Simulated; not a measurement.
# K6Bi2, PBE with spin-orbit coupling: a self-consistent calculation at fixed positions

Program: an electronic-structure code (development build), plane waves with its own PAW datasets. The cell is a crystal's, with a point defect. It was generated, and needn't be a real material.

## Input

Lengths are in Å, energies in eV and positions fractional. Keys for the starting density, mixing and convergence are left out.

```yaml
crystal:
  lattice:
    - [3.082365, 5.446727, 0.128974]
    - [-3.206659, 5.518489, 0.109252]
    - [0.034902, 0.243399, 11.331319]
  atoms:
    - { symbol: K, position: [0.335634, 0.342073, 0.232017] }
    - { symbol: Bi, position: [0.654377, 0.675673, 0.727243] }
    - { symbol: Bi, position: [0.093364, 0.95919, 0.231759] }
    - { symbol: K, position: [0.951828, 0.058748, 0.77746] }
    - { symbol: K, position: [0.304882, 0.320758, 0.57624] }
    - { symbol: K, position: [0.655151, 0.689725, 0.066662] }
    - { symbol: K, position: [0.247802, 0.339841, 0.91787] }
    - { symbol: K, position: [0.72212, 0.643068, 0.406334] }
kpoints:
  mp_grid: { grid: [4, 3, 2], shift: [0.0, 0.0, 0.5] }
magnetization:
  noncollinear: true
  spin_orbit: true
scf:
  occupations: { method: fermi_dirac }
hamiltonian:
  pseudopotentials: { kind: paw_fr }
  xc: pbe
basis:
  ecutwfc: 420
```

## Result

- Free energy: -34105.7711 eV per cell, -4263.2214 eV per atom (its zero depends on the PAW datasets)
- Energy extrapolated to zero smearing: -34105.7472 eV per cell
- Valence electrons: 84
- k-points at the start of the run: 12
- Spin: spinor wavefunctions, with every site's spin moment under 0.01 μB

Electrons near each atom are the smooth valence density's integral over a sphere (radii in Å: K 1.40, Bi 1.40). The spheres may overlap, only waves up to 11 Å⁻¹ are summed, and the values aren't ionic charges.

| Atom | Electrons |
|---|---|
| K 1 | 7.85 |
| Bi 2 | 12.90 |
| Bi 3 | 12.88 |
| K 4 | 7.83 |
| K 5 | 7.81 |
| K 6 | 7.83 |
| K 7 | 7.81 |
| K 8 | 7.82 |

Long-wave Fourier components of the smooth valence density, as the integral over the cell of the density times exp(-iG·r), in electrons:

| h k l | d, Å | Re | Im |
|---|---|---|---|
| 0 0 1 | 11.323 | 2.55 | -0.17 |
| 0 0 2 | 5.662 | -22.8 | -4.00 |
| 0 1 0 | 5.508 | -4.80 | 5.49 |
| 1 1 0 | 5.478 | -10.1 | -11.5 |
| 1 0 0 | 5.400 | -1.05 | -1.49 |
| 1 1 1 | 5.017 | 6.24 | -8.54 |
| 0 1 1 | 4.984 | 3.97 | -6.78 |
| 1 0 1 | 4.927 | -9.12 | -8.26 |
| 0 1 -1 | 4.923 | 2.82 | 5.90 |
| 1 1 -1 | 4.849 | -1.39 | 7.40 |
| 1 0 -1 | 4.823 | 13.8 | 1.99 |
| 1 1 2 | 4.025 | -17.6 | 5.55 |
| 0 1 2 | 3.979 | -11.0 | -5.04 |
| 1 0 2 | 3.962 | -11.0 | 5.85 |

This state isn't known to be the ground state.
